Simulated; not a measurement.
# KDyS2, PBE: a self-consistent calculation at fixed positions

Program: an electronic-structure code (development build), plane waves with its own PAW datasets. The cell matches entry 2020012 of the Crystallography Open Database, at 1.003 times its volume per atom.

## Input

Lengths are in Å, energies in eV and positions fractional. Keys for the starting density, mixing and convergence are left out.

```yaml
crystal:
  lattice:
    - [2.017825, 3.494974, 0.0]
    - [-2.017825, 3.494974, 0.0]
    - [-2.017825, 1.164988, 7.30418]
  atoms:
    - { symbol: K, position: [0.0, 0.0, 0.0] }
    - { symbol: Dy, position: [0.5, 0.0, 0.5] }
    - { symbol: S, position: [0.2345, 0.531, 0.7035] }
    - { symbol: S, position: [0.7655, 0.469, 0.2965] }
kpoints:
  mp_grid: { grid: [5, 5, 3], shift: [0.0, 0.0, 0.5] }
magnetization:
  spin_polarized: false
scf:
  occupations: { method: fermi_dirac }
  lower_state_search: "off"
hamiltonian:
  pseudopotentials: { kind: paw }
  xc: pbe
basis:
  ecutwfc: 420
```

## Result

- Free energy: -13950.6619 eV per cell, -3487.6655 eV per atom (its zero depends on the PAW datasets)
- Energy extrapolated to zero smearing: -13950.2836 eV per cell
- Valence electrons: 41
- k-points at the start of the run: 24
- Spin: not polarised

Electrons near each atom are the smooth valence density's integral over a sphere (radii in Å: K 1.40, Dy 1.40, S 1.32). The spheres may overlap, only waves up to 11 Å⁻¹ are summed, and the values aren't ionic charges.

| Atom | Electrons |
|---|---|
| K 1 | 7.87 |
| Dy 2 | 17.84 |
| S 3 | 5.36 |
| S 4 | 5.36 |

Long-wave Fourier components of the smooth valence density, as its integral over the cell times exp(-iG·r), in electrons:

| h k l | d, Å | Re | Im |
|---|---|---|---|
| 0 0 1 | 7.304 | -13.3 | 0.00 |
| 0 0 2 | 3.652 | 14.2 | 0.00 |
| 1 1 0 | 3.451 | -7.45 | 0.00 |
| 0 1 1 | 3.451 | -7.45 | 0.00 |
| 1 0 0 | 3.451 | -7.45 | 0.00 |
| 0 1 0 | 3.330 | 12.8 | 0.00 |
| 1 1 1 | 3.330 | 12.8 | 0.00 |
| 1 0 -1 | 3.330 | 12.8 | 0.00 |
| 1 1 -1 | 2.946 | 22.3 | 0.00 |
| 0 1 2 | 2.946 | 22.3 | 0.00 |
| 1 0 1 | 2.946 | 22.3 | 0.00 |
| 0 1 -1 | 2.732 | -5.08 | 0.00 |
| 1 0 -2 | 2.732 | -5.08 | 0.00 |
| 1 1 2 | 2.732 | -5.08 | 0.00 |

This state isn't known to be the ground state.
